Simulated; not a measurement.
# F6OHg, a composed functional: a self-consistent calculation at fixed positions

Program: an electronic-structure code (development build), plane waves with its own PAW datasets. The cell is a known structure type with other elements put in, then strained and with its atoms displaced. It was generated, and needn't be a real material.

## Input

Lengths are in Å, energies in eV and positions fractional. Keys for the starting density, mixing and convergence are left out.

```yaml
crystal:
  lattice:
    - [4.924189, 0.005639, -0.008869]
    - [-2.457211, 4.256927, 0.002133]
    - [-0.01148, -2.842292, 4.577615]
  atoms:
    - { symbol: F, position: [0.259686, 0.842616, 0.773208] }
    - { symbol: F, position: [0.896775, 0.159571, 0.762506] }
    - { symbol: F, position: [0.613302, 0.536363, 0.796007] }
    - { symbol: F, position: [0.766918, 0.167958, 0.226232] }
    - { symbol: F, position: [0.090029, 0.861295, 0.222626] }
    - { symbol: F, position: [0.370891, 0.4708, 0.204077] }
    - { symbol: O, position: [0.995612, 0.009554, 0.014458] }
    - { symbol: Hg, position: [0.482587, 0.983462, 0.498199] }
kpoints:
  mp_grid: { grid: [3, 3, 2], shift: [0, 0, 0] }
magnetization:
  spin_polarized: false
scf:
  occupations: { method: fermi_dirac }
hamiltonian:
  pseudopotentials: { kind: paw }
  xc: { preset: r2scan0, exx: 0.24 }
basis:
  ecutwfc: 500
```

## Result

The hybrid ran on the mesh above. Its free energy and density were then corrected to a 5×5×4 mesh, by adding the change that an r2SCAN run showed between the two meshes.

- Free energy: -19227.2101 eV per cell, -2403.4013 eV per atom (its zero depends on the PAW datasets)
- Valence electrons: 68
- k-points at the start of the run: 10
- Spin: not polarised

Electrons near each atom are the smooth valence density's integral over a sphere (radii in Å: F 0.96, O 0.95, Hg 1.40). The spheres may overlap, only waves up to 11 Å⁻¹ are summed, and the values aren't ionic charges.

| Atom | Electrons |
|---|---|
| F 1 | 6.63 |
| F 2 | 6.65 |
| F 3 | 6.57 |
| F 4 | 6.53 |
| F 5 | 6.58 |
| F 6 | 6.62 |
| O 7 | 4.97 |
| Hg 8 | 18.76 |

Long-wave Fourier components of the smooth valence density, as its integral over the cell times exp(-iG·r), in electrons:

| h k l | d, Å | Re | Im |
|---|---|---|---|
| 0 0 1 | 4.576 | -3.86 | -0.33 |
| 1 0 0 | 4.071 | -8.75 | -1.58 |
| 1 -1 0 | 4.071 | -9.94 | 1.67 |
| 0 1 -1 | 4.070 | -8.83 | -0.69 |
| 1 0 -1 | 3.630 | 19.9 | 3.02 |
| 0 1 0 | 3.618 | 19.8 | 0.80 |
| 1 -1 1 | 3.615 | 20.4 | -1.22 |
| 1 -1 -1 | 2.676 | 15.5 | 1.35 |
| 0 1 -2 | 2.674 | 13.9 | 2.39 |
| 1 0 1 | 2.670 | 11.2 | -0.44 |
| 1 1 -1 | 2.462 | 2.10 | 2.53 |
| 2 -1 0 | 2.462 | 0.81 | 1.31 |
| 1 -2 1 | 2.458 | -3.88 | -2.68 |
| 1 0 -2 | 2.313 | -6.40 | 0.83 |

This state isn't known to be the ground state.
